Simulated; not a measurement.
# Rb2H3, r2SCAN: a self-consistent calculation at fixed positions

Program: an electronic-structure code (development build), plane waves with its own PAW datasets. The cell is a known structure type with other elements put in, at an estimated volume. It was generated, and needn't be a real material.

## Input

Lengths are in Å, energies in eV and positions fractional. Keys for the starting density, mixing and convergence are left out.

```yaml
crystal:
  lattice:
    - [4.237327, 0.0, 0.0]
    - [-2.118664, 3.669636, 0.0]
    - [0.0, 0.0, 6.631859]
  atoms:
    - { symbol: Rb, position: [0.3333, 0.6667, 0.25] }
    - { symbol: Rb, position: [0.6667, 0.3333, 0.75] }
    - { symbol: H, position: [0.25, 0.25, 0.0] }
    - { symbol: H, position: [0.75, 0.0, 0.0] }
    - { symbol: H, position: [0.0, 0.75, 0.0] }
kpoints:
  mp_grid: { grid: [5, 5, 3], shift: [0.0, 0.0, 0.5] }
magnetization:
  spin_polarized: false
scf:
  occupations: { method: fermi_dirac }
  lower_state_search: "off"
hamiltonian:
  pseudopotentials: { kind: paw }
  xc: r2scan
basis:
  ecutwfc: 500
```

## Result

- Free energy: -6599.6359 eV per cell, -1319.9272 eV per atom (its zero depends on the PAW datasets)
- Energy extrapolated to zero smearing: -6599.5960 eV per cell
- Valence electrons: 21
- k-points at the start of the run: 24
- Spin: not polarised

Electrons near each atom are the smooth valence density's integral over a sphere (radii in Å: Rb 1.40, H 0.66). The spheres may overlap, only waves up to 11 Å⁻¹ are summed, and the values aren't ionic charges.

| Atom | Electrons |
|---|---|
| Rb 1 | 7.54 |
| Rb 2 | 7.54 |
| H 3 | 0.58 |
| H 4 | 0.58 |
| H 5 | 0.58 |

Long-wave Fourier components of the smooth valence density, as its integral over the cell times exp(-iG·r), in electrons:

| h k l | d, Å | Re | Im |
|---|---|---|---|
| 0 0 1 | 6.632 | 3.21 | 0.00 |
| 1 0 0 | 3.670 | -4.44 | 0.00 |
| 0 1 0 | 3.670 | -4.44 | 0.00 |
| 1 -1 0 | 3.670 | -4.44 | 0.00 |
| 0 0 2 | 3.316 | -6.85 | 0.00 |
| 1 0 1 | 3.211 | -7.07 | 0.00 |
| 1 0 -1 | 3.211 | 8.66 | 0.00 |
| 0 1 1 | 3.211 | 8.66 | 0.00 |
| 0 1 -1 | 3.211 | -7.07 | 0.00 |
| 1 -1 1 | 3.211 | 8.65 | 0.00 |
| 1 -1 -1 | 3.211 | -7.07 | 0.00 |
| 0 1 2 | 2.460 | 3.40 | 0.00 |
| 0 1 -2 | 2.460 | 3.80 | 0.00 |
| 1 0 2 | 2.460 | 3.80 | 0.00 |

This state isn't known to be the ground state.
